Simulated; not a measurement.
# Ge2Sm2Na4O8, PBE: a self-consistent calculation at fixed positions

Program: an electronic-structure code (development build), plane waves with its own PAW datasets. The cell is a known structure type with other elements put in, then strained and with its atoms displaced. It was generated, and needn't be a real material.

## Input

Lengths are in Å, energies in eV and positions fractional. Keys for the starting density, mixing and convergence are left out.

```yaml
crystal:
  lattice:
    - [7.432049, -0.001647, -0.002593]
    - [-0.001285, 5.853946, 0.010537]
    - [0.004448, 0.010056, 5.590843]
  atoms:
    - { symbol: Ge, position: [0.229671, 0.694512, 0.017559] }
    - { symbol: Ge, position: [0.755544, 0.32287, 0.522618] }
    - { symbol: Sm, position: [0.012157, 0.173097, 0.00382] }
    - { symbol: Sm, position: [0.504855, 0.81465, 0.520554] }
    - { symbol: Na, position: [0.239778, 0.30891, 0.480028] }
    - { symbol: Na, position: [0.757886, 0.666694, 0.982217] }
    - { symbol: Na, position: [0.001734, 0.819955, 0.502292] }
    - { symbol: Na, position: [0.507066, 0.19786, 0.983037] }
    - { symbol: O, position: [0.216988, 0.404301, 0.935018] }
    - { symbol: O, position: [0.71233, 0.602473, 0.440106] }
    - { symbol: O, position: [0.277039, 0.702475, 0.341882] }
    - { symbol: O, position: [0.783192, 0.297153, 0.852631] }
    - { symbol: O, position: [0.028984, 0.848934, 0.903243] }
    - { symbol: O, position: [0.548103, 0.155163, 0.411154] }
    - { symbol: O, position: [0.455989, 0.794485, 0.870498] }
    - { symbol: O, position: [0.971209, 0.216285, 0.362115] }
kpoints:
  mp_grid: { grid: [3, 3, 3], shift: [0.0, 0.0, 0.0] }
magnetization:
  spin_polarized: false
scf:
  occupations: { method: fermi_dirac }
  lower_state_search: "off"
hamiltonian:
  pseudopotentials: { kind: paw }
  xc: pbe
basis:
  ecutwfc: 420
```

## Result

- Free energy: -35564.2877 eV per cell, -2222.7680 eV per atom (its zero depends on the PAW datasets)
- Energy extrapolated to zero smearing: -35563.6131 eV per cell
- Valence electrons: 144
- k-points at the start of the run: 14
- Spin: not polarised

Electrons near each atom are the smooth valence density's integral over a sphere (radii in Å: Ge 1.40, Sm 1.40, Na 1.40, O 0.95). The spheres may overlap, only waves up to 11 Å⁻¹ are summed, and the values aren't ionic charges.

| Atom | Electrons |
|---|---|
| Ge 1 | 14.13 |
| Ge 2 | 14.10 |
| Sm 3 | 14.53 |
| Sm 4 | 14.45 |
| Na 5 | 8.40 |
| Na 6 | 8.38 |
| Na 7 | 8.39 |
| Na 8 | 8.36 |
| O 9 | 5.78 |
| O 10 | 5.82 |
| O 11 | 5.74 |
| O 12 | 5.76 |
| O 13 | 5.78 |
| O 14 | 5.67 |
| O 15 | 5.72 |
| O 16 | 5.72 |

Long-wave Fourier components of the smooth valence density, as its integral over the cell times exp(-iG·r), in electrons:

| h k l | d, Å | Re | Im |
|---|---|---|---|
| 1 0 0 | 7.432 | 3.32 | -0.24 |
| 0 1 0 | 5.854 | -2.39 | 0.06 |
| 0 0 1 | 5.591 | 0.43 | 2.55 |
| 1 -1 0 | 4.600 | -14.5 | 9.27 |
| 1 1 0 | 4.598 | 15.5 | -13.5 |
| 1 0 1 | 4.469 | 7.97 | -17.7 |
| 1 0 -1 | 4.467 | 20.4 | -13.5 |
| 0 1 1 | 4.050 | -1.53 | 2.80 |
| 0 1 -1 | 4.036 | 1.96 | 1.47 |
| 2 0 0 | 3.716 | -0.43 | -6.02 |
| 1 1 1 | 3.557 | 7.13 | 7.87 |
| 1 -1 -1 | 3.557 | 0.78 | 3.87 |
| 1 -1 1 | 3.548 | 5.43 | 2.20 |
| 1 1 -1 | 3.546 | 2.99 | 8.68 |

This state isn't known to be the ground state.
